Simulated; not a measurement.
# Mn4As4Zn2, a composed functional: a self-consistent calculation at fixed positions

Program: an electronic-structure code (development build), plane waves with its own PAW datasets. The cell is strained, with displaced atoms. It was generated, and needn't be a real material.

## Input

Lengths are in Å, energies in eV and positions fractional. Keys for the starting density, mixing and convergence are left out.

```yaml
crystal:
  lattice:
    - [6.170568, 3.462917, 0.028229]
    - [-2.059865, 3.468128, 0.011271]
    - [0.013594, 0.028716, 6.576686]
  atoms:
    - { symbol: Mn, position: [0.165824, 0.501816, 0.370894] }
    - { symbol: Mn, position: [0.665813, 0.993012, 0.371574] }
    - { symbol: Mn, position: [0.339302, 0.998348, 0.62734] }
    - { symbol: Mn, position: [0.838723, 0.492863, 0.626935] }
    - { symbol: As, position: [0.166171, 0.498136, 0.767393] }
    - { symbol: As, position: [0.661968, 0.99055, 0.777973] }
    - { symbol: As, position: [0.334121, 0.998724, 0.236564] }
    - { symbol: As, position: [0.84313, 0.49701, 0.237004] }
    - { symbol: Zn, position: [0.003466, 0.991041, 0.00041] }
    - { symbol: Zn, position: [0.500948, 0.507466, 0.994621] }
kpoints:
  mp_grid: { grid: [3, 5, 3], shift: [0.5, 0.5, 0.0] }
magnetization:
  spin_polarized: false
scf:
  occupations: { method: fermi_dirac, width: 0.088 }
  lower_state_search: "off"
hamiltonian:
  pseudopotentials: { kind: paw }
  xc:
    exchange: { pbe: { weight: 1.0, kappa: 0.937, mu: 0.2443 } }
    correlation: lyp
basis:
  ecutwfc: 420
```

## Result

- Free energy: -41777.7214 eV per cell, -4177.7721 eV per atom (its zero depends on the PAW datasets)
- Energy extrapolated to zero smearing: -41777.4730 eV per cell
- Valence electrons: 144
- k-points at the start of the run: 23
- Spin: not polarised

Electrons near each atom are the smooth valence density's integral over a sphere (radii in Å: Mn 1.40, As 1.40, Zn 1.40). The spheres may overlap, only waves up to 11 Å⁻¹ are summed, and the values aren't ionic charges.

| Atom | Electrons |
|---|---|
| Mn 1 | 14.40 |
| Mn 2 | 14.31 |
| Mn 3 | 14.37 |
| Mn 4 | 14.33 |
| As 5 | 14.16 |
| As 6 | 14.15 |
| As 7 | 14.17 |
| As 8 | 14.17 |
| Zn 9 | 11.00 |
| Zn 10 | 11.01 |

Long-wave Fourier components of the smooth valence density, as its integral over the cell times exp(-iG·r), in electrons:

| h k l | d, Å | Re | Im |
|---|---|---|---|
| 1 0 0 | 7.074 | 0.31 | -0.75 |
| 0 0 1 | 6.576 | -10.2 | -0.06 |
| 1 0 1 | 4.836 | -0.54 | -0.86 |
| 1 0 -1 | 4.797 | -0.26 | 1.66 |
| 0 1 0 | 4.032 | -0.03 | 1.69 |
| 1 -1 0 | 3.541 | -28.4 | 1.30 |
| 2 0 0 | 3.537 | -23.1 | 0.46 |
| 1 1 0 | 3.467 | -28.4 | -0.71 |
| 0 1 1 | 3.446 | 0.82 | 0.49 |
| 0 1 -1 | 3.429 | 0.66 | 1.23 |
| 0 0 2 | 3.288 | -25.3 | 3.00 |
| 2 0 1 | 3.125 | 38.1 | -1.49 |
| 1 -1 -1 | 3.119 | 39.4 | -0.23 |
| 1 -1 1 | 3.116 | 21.2 | 0.99 |

This state isn't known to be the ground state.
